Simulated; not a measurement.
# ZnI2, a composed functional: a self-consistent calculation at fixed positions

Program: an electronic-structure code (development build), plane waves with its own PAW datasets. The cell matches entry 9009137 of the Crystallography Open Database, at 0.989 times its volume per atom.

## Input

Lengths are in Å, energies in eV and positions fractional. Keys for the starting density, mixing and convergence are left out.

```yaml
crystal:
  lattice:
    - [2.11704734, 1.22227853, 7.13984924]
    - [-2.11704734, 1.22227853, 7.13984924]
    - [0.0, -2.44455705, 7.13984924]
  atoms:
    - { symbol: Zn, position: [0.0, 0.0, 0.0] }
    - { symbol: I, position: [0.25, 0.25, 0.25] }
    - { symbol: I, position: [0.75, 0.75, 0.75] }
kpoints:
  mp_grid: { grid: [5, 5, 5], shift: [0.0, 0.0, 0.0] }
magnetization:
  spin_polarized: false
scf:
  occupations: { method: fermi_dirac }
  lower_state_search: "off"
hamiltonian:
  pseudopotentials: { kind: paw }
  xc: { exchange: { pbe: 0.88, rpbe: 0.12 }, correlation: pbe }
basis:
  ecutwfc: 420
```

## Result

- Free energy: -18348.8905 eV per cell, -6116.2968 eV per atom (its zero depends on the PAW datasets)
- Energy extrapolated to zero smearing: -18348.8904 eV per cell
- Valence electrons: 46
- k-points at the start of the run: 19
- Spin: not polarised

Electrons near each atom are the smooth valence density's integral over a sphere (radii in Å: Zn 1.40, I 1.40). The spheres may overlap, only waves up to 11 Å⁻¹ are summed, and the values aren't ionic charges.

| Atom | Electrons |
|---|---|
| Zn 1 | 10.76 |
| I 2 | 15.03 |
| I 3 | 15.03 |

Long-wave Fourier components of the smooth valence density, as the integral over the cell of the density times exp(-iG·r), in electrons:

| h k l | d, Å | Re | Im |
|---|---|---|---|
| 1 1 1 | 7.140 | 11.0 | 0.00 |
| 0 1 0 | 3.614 | 9.10 | 0.00 |
| 1 0 0 | 3.614 | 9.10 | 0.00 |
| 0 0 1 | 3.614 | 9.10 | 0.00 |
| 2 2 2 | 3.570 | -14.0 | 0.00 |
| 0 1 1 | 3.469 | -13.7 | 0.00 |
| 1 0 1 | 3.469 | -13.7 | 0.00 |
| 1 1 0 | 3.469 | -13.7 | 0.00 |
| 1 2 1 | 3.026 | 28.7 | 0.00 |
| 2 1 1 | 3.026 | 28.7 | 0.00 |
| 1 1 2 | 3.026 | 28.7 | 0.00 |
| 1 2 2 | 2.786 | 7.95 | 0.00 |
| 2 1 2 | 2.786 | 7.95 | 0.00 |
| 2 2 1 | 2.786 | 7.95 | 0.00 |

This state isn't known to be the ground state.
